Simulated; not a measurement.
# Mo2Cu4S8Cd2, a composed functional: a self-consistent calculation at fixed positions

Program: an electronic-structure code (development build), plane waves with its own PAW datasets. The cell is a known structure type with other elements put in, at an estimated volume. It was generated, and needn't be a real material.

## Input

Lengths are in Å, energies in eV and positions fractional. Keys for the starting density, mixing and convergence are left out.

```yaml
crystal:
  lattice:
    - [7.627019, 0.0, 0.0]
    - [0.0, 6.503037, 0.0]
    - [0.0, 0.0, 6.27222]
  atoms:
    - { symbol: Mo, position: [0.0, 0.6667, 0.375] }
    - { symbol: Mo, position: [0.5, 0.3333, 0.875] }
    - { symbol: Cu, position: [0.25, 0.1667, 0.375] }
    - { symbol: Cu, position: [0.25, 0.8333, 0.875] }
    - { symbol: Cu, position: [0.75, 0.1667, 0.375] }
    - { symbol: Cu, position: [0.75, 0.8333, 0.875] }
    - { symbol: S, position: [0.0, 0.6667, 0.0] }
    - { symbol: S, position: [0.5, 0.3333, 0.5] }
    - { symbol: S, position: [0.25, 0.1667, 0.0] }
    - { symbol: S, position: [0.25, 0.8333, 0.5] }
    - { symbol: S, position: [0.75, 0.1667, 0.0] }
    - { symbol: S, position: [0.75, 0.8333, 0.5] }
    - { symbol: S, position: [0.0, 0.3333, 0.5] }
    - { symbol: S, position: [0.5, 0.6667, 0.0] }
    - { symbol: Cd, position: [0.0, 0.3333, 0.875] }
    - { symbol: Cd, position: [0.5, 0.6667, 0.375] }
kpoints:
  mp_grid: { grid: [3, 3, 3], shift: [0.5, 0.0, 0.5] }
magnetization:
  spin_polarized: false
scf:
  occupations: { method: fermi_dirac, width: 0.017 }
  lower_state_search: "off"
hamiltonian:
  pseudopotentials: { kind: paw }
  xc:
    exchange: { pbe: { weight: 1.0, kappa: 0.97, mu: 0.1505 } }
    correlation: lyp
basis:
  ecutwfc: 420
```

## Result

- Free energy: -59716.4578 eV per cell, -3732.2786 eV per atom (its zero depends on the PAW datasets)
- Energy extrapolated to zero smearing: -59716.4485 eV per cell
- Valence electrons: 192
- k-points at the start of the run: 8
- Spin: not polarised

Electrons near each atom are the smooth valence density's integral over a sphere (radii in Å: Mo 1.40, Cu 1.40, S 1.32, Cd 1.40). The spheres may overlap, only waves up to 11 Å⁻¹ are summed, and the values aren't ionic charges.

| Atom | Electrons |
|---|---|
| Mo 1 | 12.81 |
| Mo 2 | 12.81 |
| Cu 3 | 18.67 |
| Cu 4 | 18.67 |
| Cu 5 | 18.67 |
| Cu 6 | 18.67 |
| S 7 | 5.58 |
| S 8 | 5.58 |
| S 9 | 5.56 |
| S 10 | 5.56 |
| S 11 | 5.56 |
| S 12 | 5.56 |
| S 13 | 5.58 |
| S 14 | 5.58 |
| Cd 15 | 19.24 |
| Cd 16 | 19.24 |

Long-wave Fourier components of the smooth valence density, as its integral over the cell times exp(-iG·r), in electrons:

| h k l | d, Å | Re | Im |
|---|---|---|---|
| 0 1 0 | 6.503 | 5.43 | 0.00 |
| 1 1 0 | 4.949 | 0.00 | -10.4 |
| 1 -1 0 | 4.949 | 0.00 | 10.4 |
| 1 0 1 | 4.845 | 8.48 | 8.46 |
| 1 0 -1 | 4.845 | 8.48 | -8.46 |
| 0 1 1 | 4.514 | -7.94 | 7.98 |
| 0 1 -1 | 4.514 | 7.94 | 7.98 |
| 1 1 1 | 3.885 | -4.22 | -4.15 |
| 1 1 -1 | 3.885 | -4.22 | 4.15 |
| 1 -1 1 | 3.885 | -4.22 | -4.15 |
| 1 -1 -1 | 3.885 | -4.22 | 4.15 |
| 2 0 0 | 3.813 | -14.2 | 0.00 |
| 2 1 0 | 3.290 | -65.1 | 0.00 |
| 2 -1 0 | 3.290 | -65.1 | 0.00 |

This state isn't known to be the ground state.
